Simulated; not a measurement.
# Y2RuO4, r2SCAN with spin-orbit coupling: a self-consistent calculation at fixed positions

Program: an electronic-structure code (development build), plane waves with its own PAW datasets. The cell is a known structure type with other elements put in, then strained and with its atoms displaced. It was generated, and needn't be a real material.

## Input

Lengths are in Å, energies in eV and positions fractional. Keys for the starting density, mixing and convergence are left out.

```yaml
crystal:
  lattice:
    - [-0.028882, 3.665217, 0.028457]
    - [3.724529, -0.028882, -0.010715]
    - [1.86549, 1.77125, -6.100254]
  atoms:
    - { symbol: "Y", position: [0.153901, 0.111821, 0.720548] }
    - { symbol: "Y", position: [0.816057, 0.80407, 0.323331] }
    - { symbol: Ru, position: [0.531742, 0.515955, 0.997522], spin: 2, spin_axis: [0.28178, 0.26754, -0.92142] }
    - { symbol: O, position: [0.515649, 0.017942, 0.005772] }
    - { symbol: O, position: [0.013499, 0.549919, 0.005817] }
    - { symbol: O, position: [0.360152, 0.346112, 0.316264] }
    - { symbol: O, position: [0.636851, 0.597903, 0.677118] }
kpoints:
  mp_grid: { grid: [5, 5, 3], shift: [0.0, 0.0, 0.5] }
magnetization:
  noncollinear: true
  spin_orbit: true
scf:
  occupations: { method: gaussian, width: 0.0509 }
hamiltonian:
  pseudopotentials: { kind: paw_fr }
  xc: r2scan
basis:
  ecutwfc: 500
```

## Result

- Free energy: -15873.2048 eV per cell, -2267.6007 eV per atom (its zero depends on the PAW datasets)
- Energy extrapolated to zero smearing: -15873.2025 eV per cell
- Valence electrons: 62
- k-points at the start of the run: 75
- Spin: spinor wavefunctions
- Total spin moment of the cell: about (0.1, 0.1, -0.4) μB

Electrons near each atom are the smooth valence density's integral over a sphere (radii in Å: Y 1.40, Ru 1.40, O 0.95). The spheres may overlap, only waves up to 11 Å⁻¹ are summed, and the values aren't ionic charges. The spin moments are the program's own, under a smooth weight round each atom that overlaps its neighbours', so an atom can show some of a neighbour's spin and they needn't add up to the total.

| Atom | Electrons | Spin moment (x, y, z), μB |
|---|---|---|
| Y 1 | 8.88 | 0.00, 0.00, 0.01 |
| Y 2 | 8.92 | 0.00, 0.00, 0.01 |
| Ru 3 | 17.02 | 0.09, 0.08, -0.28 |
| O 4 | 5.95 | 0.03, 0.03, -0.10 |
| O 5 | 6.01 | 0.03, 0.03, -0.10 |
| O 6 | 5.73 | 0.00, 0.00, -0.01 |
| O 7 | 5.77 | 0.00, 0.00, -0.01 |

Long-wave Fourier components of the smooth valence density, as its integral over the cell times exp(-iG·r), in electrons:

| h k l | d, Å | Re | Im |
|---|---|---|---|
| 0 0 1 | 6.109 | 14.9 | 0.46 |
| 0 1 1 | 3.568 | -6.60 | 2.21 |
| 0 1 0 | 3.557 | -10.7 | 2.77 |
| 1 0 0 | 3.525 | -11.1 | 2.75 |
| 1 0 1 | 3.495 | -6.48 | 1.56 |
| 0 0 2 | 3.054 | 4.82 | 1.81 |
| 0 1 2 | 2.756 | -9.38 | 3.40 |
| 1 0 -1 | 2.745 | -9.41 | -0.28 |
| 0 1 -1 | 2.741 | -8.98 | -0.43 |
| 1 0 2 | 2.703 | -8.51 | 3.46 |
| 1 -1 0 | 2.633 | 17.1 | -4.73 |
| 1 1 1 | 2.592 | 16.2 | 3.87 |
| 1 -1 -1 | 2.431 | -6.85 | -1.33 |
| 1 -1 1 | 2.405 | -4.32 | -0.36 |

A later search on this cell and these settings reached a state 2.2 meV per atom lower, so the state above isn't the ground state.
